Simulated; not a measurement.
# Fe2Gd4S8, PBE: a self-consistent calculation at fixed positions

Program: an electronic-structure code (development build), plane waves with its own PAW datasets. The cell is a known structure type with other elements put in, then strained and with its atoms displaced. It was generated, and needn't be a real material.

## Input

Lengths are in Å, energies in eV and positions fractional. Keys for the starting density, mixing and convergence are left out.

```yaml
crystal:
  lattice:
    - [3.803664, 0.078722, 0.142287]
    - [1.771912, -6.344213, 0.118289]
    - [-0.481116, 0.096594, -12.787802]
  atoms:
    - { symbol: Fe, position: [0.129282, 0.78217, 0.762836] }
    - { symbol: Fe, position: [0.880486, 0.250999, 0.236173] }
    - { symbol: Gd, position: [0.346116, 0.259592, 0.929394] }
    - { symbol: Gd, position: [0.631664, 0.771706, 0.413848] }
    - { symbol: Gd, position: [0.620734, 0.72776, 0.072304] }
    - { symbol: Gd, position: [0.346753, 0.263406, 0.572413] }
    - { symbol: S, position: [0.976092, 0.016409, 0.008685] }
    - { symbol: S, position: [0.027538, 0.96848, 0.495693] }
    - { symbol: S, position: [0.451228, 0.091843, 0.74177] }
    - { symbol: S, position: [0.525936, 0.925657, 0.246191] }
    - { symbol: S, position: [0.219599, 0.492892, 0.379918] }
    - { symbol: S, position: [0.753449, 0.528466, 0.879575] }
    - { symbol: S, position: [0.689244, 0.526427, 0.613786] }
    - { symbol: S, position: [0.284824, 0.464668, 0.124344] }
kpoints:
  mp_grid: { grid: [5, 3, 2], shift: [0.5, 0.5, 0.5] }
magnetization:
  spin_polarized: false
scf:
  occupations: { method: fermi_dirac }
  lower_state_search: "off"
hamiltonian:
  pseudopotentials: { kind: paw }
  xc: pbe
basis:
  ecutwfc: 420
```

## Result

- Free energy: -53489.2448 eV per cell, -3820.6603 eV per atom (its zero depends on the PAW datasets)
- Energy extrapolated to zero smearing: -53487.4864 eV per cell
- Valence electrons: 152
- k-points at the start of the run: 15
- Spin: not polarised

Electrons near each atom are the smooth valence density's integral over a sphere (radii in Å: Fe 1.40, Gd 1.40, S 1.32). The spheres may overlap, only waves up to 11 Å⁻¹ are summed, and the values aren't ionic charges.

| Atom | Electrons |
|---|---|
| Fe 1 | 14.79 |
| Fe 2 | 14.83 |
| Gd 3 | 15.98 |
| Gd 4 | 16.20 |
| Gd 5 | 15.98 |
| Gd 6 | 16.04 |
| S 7 | 5.39 |
| S 8 | 5.51 |
| S 9 | 5.36 |
| S 10 | 5.42 |
| S 11 | 5.30 |
| S 12 | 5.34 |
| S 13 | 5.32 |
| S 14 | 5.37 |

Long-wave Fourier components of the smooth valence density, as its integral over the cell times exp(-iG·r), in electrons:

| h k l | d, Å | Re | Im |
|---|---|---|---|
| 0 0 1 | 12.759 | 2.95 | -2.22 |
| 0 0 2 | 6.380 | 8.72 | 0.08 |
| 0 1 0 | 6.379 | -0.67 | -0.09 |
| 0 1 -1 | 5.745 | -4.71 | -2.93 |
| 0 1 1 | 5.667 | -0.96 | -0.05 |
| 0 1 -2 | 4.550 | 2.75 | -4.12 |
| 0 1 2 | 4.472 | -11.2 | 1.85 |
| 0 0 3 | 4.253 | -2.99 | -0.88 |
| 1 0 0 | 3.678 | -14.4 | -3.88 |
| 1 0 -1 | 3.600 | -26.0 | 0.45 |
| 1 1 0 | 3.595 | -17.1 | -3.99 |
| 0 1 -3 | 3.567 | -65.6 | 7.06 |
| 1 1 -1 | 3.531 | 25.7 | -5.69 |
| 0 1 3 | 3.511 | 64.8 | -3.32 |

This state isn't known to be the ground state.
